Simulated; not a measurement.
# Sr2Pd4, PBE: a self-consistent calculation at fixed positions

Program: an electronic-structure code (development build), plane waves with its own PAW datasets. The cell is strained, with displaced atoms. It was generated, and needn't be a real material.

## Input

Lengths are in Å, energies in eV and positions fractional. Keys for the starting density, mixing and convergence are left out.

```yaml
crystal:
  lattice:
    - [0.036368, 3.827574, 3.895002]
    - [3.795269, -0.013159, 3.944529]
    - [3.821552, 3.903384, -0.039442]
  atoms:
    - { symbol: Sr, position: [0.964085, 0.020207, 0.975115] }
    - { symbol: Sr, position: [0.252689, 0.252781, 0.242278] }
    - { symbol: Pd, position: [0.703756, 0.64496, 0.598553] }
    - { symbol: Pd, position: [0.082711, 0.640631, 0.6456] }
    - { symbol: Pd, position: [0.634621, 0.590416, 0.160197] }
    - { symbol: Pd, position: [0.551107, 0.153974, 0.638591] }
kpoints:
  mp_grid: { grid: [4, 4, 4], shift: [0.5, 0.0, 0.0] }
magnetization:
  spin_polarized: false
scf:
  occupations: { method: fermi_dirac, width: 0.0491 }
  lower_state_search: "off"
hamiltonian:
  pseudopotentials: { kind: paw }
  xc: pbe
basis:
  ecutwfc: 420
```

## Result

- Free energy: -34981.4211 eV per cell, -5830.2369 eV per atom (its zero depends on the PAW datasets)
- Energy extrapolated to zero smearing: -34981.4106 eV per cell
- Valence electrons: 92
- k-points at the start of the run: 32
- Spin: not polarised

Electrons near each atom are the smooth valence density's integral over a sphere (radii in Å: Sr 1.40, Pd 1.40). The spheres may overlap, only waves up to 11 Å⁻¹ are summed, and the values aren't ionic charges.

| Atom | Electrons |
|---|---|
| Sr 1 | 8.19 |
| Sr 2 | 8.19 |
| Pd 3 | 17.66 |
| Pd 4 | 17.66 |
| Pd 5 | 17.38 |
| Pd 6 | 17.44 |

Long-wave Fourier components of the smooth valence density, as its integral over the cell times exp(-iG·r), in electrons:

| h k l | d, Å | Re | Im |
|---|---|---|---|
| 0 0 1 | 4.518 | -15.6 | 13.4 |
| 0 1 0 | 4.476 | -15.9 | 11.2 |
| 1 1 1 | 4.459 | -8.95 | -19.5 |
| 1 0 0 | 4.402 | -8.73 | 17.2 |
| 1 1 0 | 3.939 | -12.1 | 2.79 |
| 1 0 1 | 3.871 | 2.22 | 3.07 |
| 0 1 1 | 3.790 | 1.15 | -0.08 |
| 0 1 -1 | 2.793 | 8.79 | -7.88 |
| 1 2 1 | 2.735 | 9.69 | 7.22 |
| 1 1 2 | 2.731 | 8.51 | 8.16 |
| 2 1 1 | 2.730 | 10.2 | 12.7 |
| 1 0 -1 | 2.727 | 5.18 | -6.81 |
| 1 -1 0 | 2.686 | 9.38 | -15.5 |
| 1 1 -1 | 2.380 | 28.4 | -6.08 |

This state isn't known to be the ground state.
